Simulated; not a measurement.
# DyGe2Rh2, r2SCAN: a self-consistent calculation at fixed positions

Program: an electronic-structure code (development build), plane waves with its own PAW datasets. The cell is a known structure type with other elements put in, at an estimated volume. It was generated, and needn't be a real material.

## Input

Lengths are in Å, energies in eV and positions fractional. Keys for the starting density, mixing and convergence are left out.

```yaml
crystal:
  lattice:
    - [0.0, 4.179859, 0.0]
    - [4.179859, 0.0, 0.0]
    - [2.089929, 2.089929, -4.910811]
  atoms:
    - { symbol: Dy, position: [0.0, 0.0, 0.0] }
    - { symbol: Ge, position: [0.375, 0.375, 0.25] }
    - { symbol: Ge, position: [0.625, 0.625, 0.75] }
    - { symbol: Rh, position: [0.75, 0.25, 0.5] }
    - { symbol: Rh, position: [0.25, 0.75, 0.5] }
kpoints:
  mp_grid: { grid: [5, 5, 4], shift: [0.5, 0.5, 0.0] }
magnetization:
  spin_polarized: false
scf:
  occupations: { method: fermi_dirac }
  lower_state_search: standard
hamiltonian:
  pseudopotentials: { kind: paw }
  xc: r2scan
basis:
  ecutwfc: 500
```

## Result

- Free energy: -32054.4484 eV per cell, -6410.8897 eV per atom (its zero depends on the PAW datasets)
- Energy extrapolated to zero smearing: -32054.2769 eV per cell
- Valence electrons: 82
- k-points at the start of the run: 51 (the crystal's symmetry wasn't imposed)
- Spin: not polarised

Electrons near each atom are the smooth valence density's integral over a sphere (radii in Å: Dy 1.40, Ge 1.40, Rh 1.40). The spheres may overlap, only waves up to 11 Å⁻¹ are summed, and the values aren't ionic charges.

| Atom | Electrons |
|---|---|
| Dy 1 | 17.83 |
| Ge 2 | 13.53 |
| Ge 3 | 13.53 |
| Rh 4 | 16.60 |
| Rh 5 | 16.60 |

Long-wave Fourier components of the smooth valence density, as its integral over the cell times exp(-iG·r), in electrons:

| h k l | d, Å | Re | Im |
|---|---|---|---|
| 0 0 1 | 4.911 | -12.1 | 0.00 |
| 0 1 0 | 3.846 | -0.82 | 0.00 |
| 1 0 0 | 3.846 | -0.82 | 0.00 |
| 0 1 1 | 3.846 | -0.82 | 0.00 |
| 1 0 1 | 3.846 | -0.82 | 0.00 |
| 1 -1 0 | 2.956 | 10.4 | 0.00 |
| 1 1 1 | 2.956 | 10.4 | 0.00 |
| 0 1 -1 | 2.577 | 23.7 | 0.00 |
| 1 0 -1 | 2.577 | 23.7 | 0.00 |
| 0 1 2 | 2.577 | 23.7 | 0.00 |
| 1 0 2 | 2.577 | 23.6 | 0.00 |
| 1 1 0 | 2.532 | 29.2 | 0.00 |
| 1 -1 1 | 2.532 | 29.2 | 0.00 |
| 1 -1 -1 | 2.532 | 29.2 | 0.00 |

This state isn't known to be the ground state.
